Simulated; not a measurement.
# Sn4Zn4Ba2, PBE: a self-consistent calculation at fixed positions

Program: an electronic-structure code (development build), plane waves with its own PAW datasets. The cell is strained, with displaced atoms. It was generated, and needn't be a real material.

## Input

Lengths are in Å, energies in eV and positions fractional. Keys for the starting density, mixing and convergence are left out.

```yaml
crystal:
  lattice:
    - [4.667715, -0.021767, 0.002144]
    - [-0.021767, 4.722949, 0.009664]
    - [0.00518, 0.023345, 11.582366]
  atoms:
    - { symbol: Sn, position: [0.995062, 0.494037, 0.866172] }
    - { symbol: Sn, position: [0.492778, 0.010619, 0.133427] }
    - { symbol: Zn, position: [0.006674, 0.495877, 0.615547] }
    - { symbol: Zn, position: [0.515326, 0.022036, 0.392361] }
    - { symbol: Ba, position: [0.009914, 0.494321, 0.242025] }
    - { symbol: Ba, position: [0.51409, 0.006029, 0.756421] }
    - { symbol: Sn, position: [0.989822, 0.005255, 0.508881] }
    - { symbol: Sn, position: [0.488776, 0.495664, 0.497591] }
    - { symbol: Zn, position: [0.994325, 0.991591, 0.003545] }
    - { symbol: Zn, position: [0.520011, 0.484275, 0.014576] }
kpoints:
  mp_grid: { grid: [4, 4, 2], shift: [0.5, 0.5, 0.0] }
magnetization:
  spin_polarized: false
scf:
  occupations: { method: fermi_dirac }
  lower_state_search: "off"
hamiltonian:
  pseudopotentials: { kind: paw }
  xc: pbe
basis:
  ecutwfc: 420
```

## Result

- Free energy: -49275.4102 eV per cell, -4927.5410 eV per atom (its zero depends on the PAW datasets)
- Energy extrapolated to zero smearing: -49275.3449 eV per cell
- Valence electrons: 124
- k-points at the start of the run: 16
- Spin: not polarised

Electrons near each atom are the smooth valence density's integral over a sphere (radii in Å: Sn 1.40, Zn 1.40, Ba 1.40). The spheres may overlap, only waves up to 11 Å⁻¹ are summed, and the values aren't ionic charges.

| Atom | Electrons |
|---|---|
| Sn 1 | 12.28 |
| Sn 2 | 12.34 |
| Zn 3 | 11.35 |
| Zn 4 | 11.36 |
| Ba 5 | 7.39 |
| Ba 6 | 7.42 |
| Sn 7 | 12.37 |
| Sn 8 | 12.38 |
| Zn 9 | 11.13 |
| Zn 10 | 11.16 |

Long-wave Fourier components of the smooth valence density, as its integral over the cell times exp(-iG·r), in electrons:

| h k l | d, Å | Re | Im |
|---|---|---|---|
| 0 0 1 | 11.582 | -2.56 | -0.30 |
| 0 0 2 | 5.791 | 31.5 | -3.70 |
| 0 1 0 | 4.723 | -0.08 | -4.40 |
| 1 0 0 | 4.668 | 0.14 | 2.12 |
| 0 1 1 | 4.379 | -1.18 | -15.0 |
| 0 1 -1 | 4.367 | 0.76 | 16.4 |
| 1 0 1 | 4.331 | -0.05 | 19.8 |
| 1 0 -1 | 4.328 | 0.97 | -17.5 |
| 0 0 3 | 3.861 | -8.62 | -2.82 |
| 0 1 2 | 3.667 | 1.62 | -0.76 |
| 0 1 -2 | 3.653 | 0.48 | -0.92 |
| 1 0 2 | 3.636 | -2.50 | 1.14 |
| 1 0 -2 | 3.632 | 0.96 | 1.75 |
| 1 -1 0 | 3.335 | -8.13 | -1.01 |

This state isn't known to be the ground state.
